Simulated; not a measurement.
# Ag4Ta2Se8Fe2, a composed functional: a self-consistent calculation at fixed positions

Program: an electronic-structure code (development build), plane waves with its own PAW datasets. The cell is a known structure type with other elements put in, at an estimated volume. It was generated, and needn't be a real material.

## Input

Lengths are in Å, energies in eV and positions fractional. Keys for the starting density, mixing and convergence are left out.

```yaml
crystal:
  lattice:
    - [-7.49583, 0.0, 0.0]
    - [0.0, 0.0, 5.499578]
    - [0.0, 9.119417, 2.749789]
  atoms:
    - { symbol: Ag, position: [0.75, 0.80683, 0.21514] }
    - { symbol: Ag, position: [0.25, 0.02197, 0.78486] }
    - { symbol: Ta, position: [0.75, 0.29605, 0.22026] }
    - { symbol: Ta, position: [0.25, 0.51631, 0.77974] }
    - { symbol: Se, position: [0.75, 0.43802, 0.42476] }
    - { symbol: Se, position: [0.25, 0.86278, 0.57524] }
    - { symbol: Fe, position: [0.75, 0.83527, 0.63326] }
    - { symbol: Fe, position: [0.25, 0.46853, 0.36674] }
    - { symbol: Se, position: [0.75, 0.64392, 0.0073] }
    - { symbol: Se, position: [0.25, 0.65122, 0.9927] }
    - { symbol: Ag, position: [0.0, 0.3881, 0.0] }
    - { symbol: Ag, position: [0.5, 0.3881, 0.0] }
    - { symbol: Se, position: [0.00584, 0.04716, 0.21884] }
    - { symbol: Se, position: [0.99416, 0.266, 0.78116] }
    - { symbol: Se, position: [0.49416, 0.04716, 0.21884] }
    - { symbol: Se, position: [0.50584, 0.266, 0.78116] }
kpoints:
  mp_grid: { grid: [3, 4, 2], shift: [0.0, 0.0, 0.5] }
magnetization:
  spin_polarized: false
scf:
  occupations: { method: fermi_dirac }
  lower_state_search: "off"
hamiltonian:
  pseudopotentials: { kind: paw }
  xc: { exchange: { rpw86: 0.79, b88: 0.21 }, correlation: lyp }
basis:
  ecutwfc: 420
```

## Result

- Free energy: -103454.5964 eV per cell, -6465.9123 eV per atom (its zero depends on the PAW datasets)
- Energy extrapolated to zero smearing: -103454.0161 eV per cell
- Valence electrons: 262
- k-points at the start of the run: 8
- Spin: not polarised

Electrons near each atom are the smooth valence density's integral over a sphere (radii in Å: Ag 1.40, Ta 1.40, Se 1.40, Fe 1.40). The spheres may overlap, only waves up to 11 Å⁻¹ are summed, and the values aren't ionic charges.

| Atom | Electrons |
|---|---|
| Ag 1 | 18.68 |
| Ag 2 | 18.68 |
| Ta 3 | 11.81 |
| Ta 4 | 11.81 |
| Se 5 | 15.28 |
| Se 6 | 15.28 |
| Fe 7 | 14.78 |
| Fe 8 | 14.78 |
| Se 9 | 15.61 |
| Se 10 | 15.61 |
| Ag 11 | 18.71 |
| Ag 12 | 18.71 |
| Se 13 | 15.44 |
| Se 14 | 15.44 |
| Se 15 | 15.44 |
| Se 16 | 15.44 |

Long-wave Fourier components of the smooth valence density, as its integral over the cell times exp(-iG·r), in electrons:

| h k l | d, Å | Re | Im |
|---|---|---|---|
| 0 0 1 | 9.119 | 43.0 | 0.00 |
| 1 0 1 | 5.791 | 44.4 | 0.00 |
| 1 0 -1 | 5.791 | -44.4 | 0.00 |
| 0 1 0 | 5.265 | -19.2 | -15.8 |
| 0 1 1 | 5.265 | -19.2 | -15.8 |
| 0 0 2 | 4.560 | -24.3 | 0.00 |
| 1 1 0 | 4.309 | -4.91 | -5.70 |
| 1 1 1 | 4.309 | 4.91 | 5.70 |
| 1 -1 0 | 4.309 | 4.91 | -5.70 |
| 1 -1 -1 | 4.309 | -4.91 | 5.70 |
| 0 1 2 | 4.079 | -31.7 | -14.6 |
| 0 1 -1 | 4.079 | -31.7 | -14.6 |
| 1 0 2 | 3.896 | 25.4 | 0.00 |
| 1 0 -2 | 3.896 | -25.4 | 0.00 |

This state isn't known to be the ground state.
